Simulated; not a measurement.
# Lu2Co4, PBE: a self-consistent calculation at fixed positions

Program: an electronic-structure code (development build), plane waves with its own PAW datasets. The cell is strained, with displaced atoms. It was generated, and needn't be a real material.

## Input

Lengths are in Å, energies in eV and positions fractional. Keys for the starting density, mixing and convergence are left out.

```yaml
crystal:
  lattice:
    - [0.006165, 3.633419, 3.637145]
    - [3.642861, 0.000386, 3.642924]
    - [3.640269, 3.636606, 0.002977]
  atoms:
    - { symbol: Lu, position: [0.945536, 0.974789, 0.031466] }
    - { symbol: Lu, position: [0.267394, 0.283513, 0.233084] }
    - { symbol: Co, position: [0.593302, 0.612922, 0.664928] }
    - { symbol: Co, position: [0.020396, 0.701923, 0.649128] }
    - { symbol: Co, position: [0.654387, 0.637986, 0.072643] }
    - { symbol: Co, position: [0.592117, 0.123808, 0.677424] }
kpoints:
  mp_grid: { grid: [4, 4, 4], shift: [0.5, 0.0, 0.0] }
magnetization:
  spin_polarized: false
scf:
  occupations: { method: fermi_dirac }
  lower_state_search: "off"
hamiltonian:
  pseudopotentials: { kind: paw }
  xc: pbe
basis:
  ecutwfc: 420
```

## Result

- Free energy: -49968.8946 eV per cell, -8328.1491 eV per atom (its zero depends on the PAW datasets)
- Energy extrapolated to zero smearing: -49968.7345 eV per cell
- Valence electrons: 118
- k-points at the start of the run: 32
- Spin: not polarised

Electrons near each atom are the smooth valence density's integral over a sphere (radii in Å: Lu 1.40, Co 1.39). The spheres may overlap, only waves up to 11 Å⁻¹ are summed, and the values aren't ionic charges.

| Atom | Electrons |
|---|---|
| Lu 1 | 23.06 |
| Lu 2 | 23.02 |
| Co 3 | 16.70 |
| Co 4 | 17.03 |
| Co 5 | 17.02 |
| Co 6 | 16.80 |

Long-wave Fourier components of the smooth valence density, as the integral over the cell of the density times exp(-iG·r), in electrons:

| h k l | d, Å | Re | Im |
|---|---|---|---|
| 1 1 1 | 4.204 | 2.60 | 5.96 |
| 0 1 0 | 4.203 | 1.38 | 7.58 |
| 0 0 1 | 4.199 | 12.6 | 6.71 |
| 1 0 0 | 4.194 | -1.22 | 12.7 |
| 1 1 0 | 3.639 | -6.54 | 15.6 |
| 0 1 1 | 3.639 | -9.48 | 3.00 |
| 1 0 1 | 3.635 | -11.3 | 1.03 |
| 1 2 1 | 2.576 | 27.0 | -4.76 |
| 1 1 2 | 2.573 | 30.8 | -8.29 |
| 0 1 -1 | 2.572 | 29.7 | 1.33 |
| 2 1 1 | 2.571 | 29.8 | -5.79 |
| 1 -1 0 | 2.570 | 37.5 | -8.13 |
| 1 0 -1 | 2.570 | 30.7 | 12.9 |
| 1 2 2 | 2.196 | 26.0 | -22.0 |

This state isn't known to be the ground state. Spin polarisation was switched off, and a magnetic state may lie much lower.
